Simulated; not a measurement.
# K4F19, r2SCAN: a self-consistent calculation at fixed positions

Program: an electronic-structure code (development build), plane waves with its own PAW datasets. The cell is a crystal's, with a point defect. It was generated, and needn't be a real material.

## Input

Lengths are in Å, energies in eV and positions fractional. Keys for the starting density, mixing and convergence are left out.

```yaml
crystal:
  lattice:
    - [-3.126641, 3.080564, 6.470493]
    - [6.168449, -0.025274, -0.028943]
    - [3.076093, 9.264311, -6.50605]
  atoms:
    - { symbol: K, position: [0.066964, 0.626989, 0.817153] }
    - { symbol: K, position: [0.55979, 0.622362, 0.311157] }
    - { symbol: K, position: [0.455774, 0.379746, 0.686369] }
    - { symbol: K, position: [0.944413, 0.389033, 0.18741] }
    - { symbol: F, position: [0.3127, 0.13066, 0.061733] }
    - { symbol: F, position: [0.804978, 0.115779, 0.561116] }
    - { symbol: F, position: [0.188916, 0.875234, 0.440485] }
    - { symbol: F, position: [0.687333, 0.874657, 0.939274] }
    - { symbol: F, position: [0.242101, 0.237643, 0.293861] }
    - { symbol: F, position: [0.741317, 0.246672, 0.789213] }
    - { symbol: F, position: [0.086546, 0.416018, 0.648349] }
    - { symbol: F, position: [0.594024, 0.416623, 0.148291] }
    - { symbol: F, position: [0.430593, 0.707165, 0.485524] }
    - { symbol: F, position: [0.940474, 0.709157, 0.989445] }
    - { symbol: F, position: [0.327764, 0.03078, 0.885888] }
    - { symbol: F, position: [0.82232, 0.039171, 0.378151] }
    - { symbol: F, position: [0.768209, 0.752133, 0.710319] }
    - { symbol: F, position: [0.409675, 0.585145, 0.857053] }
    - { symbol: F, position: [0.907566, 0.582371, 0.35414] }
    - { symbol: F, position: [0.064353, 0.289203, 0.015148] }
    - { symbol: F, position: [0.567063, 0.304105, 0.512917] }
    - { symbol: F, position: [0.171198, 0.985216, 0.616543] }
    - { symbol: F, position: [0.671983, 0.956545, 0.122563] }
kpoints:
  mp_grid: { grid: [3, 3, 2], shift: [0.5, 0.0, 0.5] }
magnetization:
  spin_polarized: false
scf:
  occupations: { method: fermi_dirac }
  lower_state_search: "off"
hamiltonian:
  pseudopotentials: { kind: paw }
  xc: r2scan
basis:
  ecutwfc: 500
```

## Result

- Free energy: -21505.4752 eV per cell, -935.0207 eV per atom (its zero depends on the PAW datasets)
- Energy extrapolated to zero smearing: -21504.4006 eV per cell
- Valence electrons: 169
- k-points at the start of the run: 9
- Spin: not polarised

Electrons near each atom are the smooth valence density's integral over a sphere (radii in Å: K 1.40, F 0.96). The spheres may overlap, only waves up to 11 Å⁻¹ are summed, and the values aren't ionic charges.

| Atom | Electrons |
|---|---|
| K 1 | 7.84 |
| K 2 | 7.83 |
| K 3 | 7.84 |
| K 4 | 7.82 |
| F 5 | 6.26 |
| F 6 | 6.24 |
| F 7 | 6.25 |
| F 8 | 6.24 |
| F 9 | 6.41 |
| F 10 | 6.39 |
| F 11 | 6.37 |
| F 12 | 6.39 |
| F 13 | 6.39 |
| F 14 | 6.40 |
| F 15 | 6.38 |
| F 16 | 6.38 |
| F 17 | 6.39 |
| F 18 | 6.38 |
| F 19 | 6.39 |
| F 20 | 6.39 |
| F 21 | 6.40 |
| F 22 | 6.38 |
| F 23 | 6.39 |

Long-wave Fourier components of the smooth valence density, as its integral over the cell times exp(-iG·r), in electrons:

| h k l | d, Å | Re | Im |
|---|---|---|---|
| 0 0 1 | 11.165 | -1.54 | 5.87 |
| 1 0 0 | 7.048 | 0.23 | 7.20 |
| 1 0 -1 | 6.465 | -4.60 | 0.92 |
| 1 -1 -1 | 5.587 | -3.44 | 6.54 |
| 0 0 2 | 5.583 | 2.42 | 3.28 |
| 1 0 1 | 5.558 | 10.4 | 0.70 |
| 0 1 0 | 5.547 | -6.13 | -6.21 |
| 1 -1 0 | 5.420 | 6.86 | -1.45 |
| 0 1 1 | 5.367 | -5.88 | -0.18 |
| 1 0 -2 | 4.780 | -4.66 | -6.82 |
| 1 -1 -2 | 4.659 | -4.07 | 4.98 |
| 0 1 -1 | 4.646 | 5.41 | -0.69 |
| 1 -1 1 | 4.381 | 2.02 | -5.61 |
| 0 1 2 | 4.345 | -0.55 | 5.80 |

This state isn't known to be the ground state.
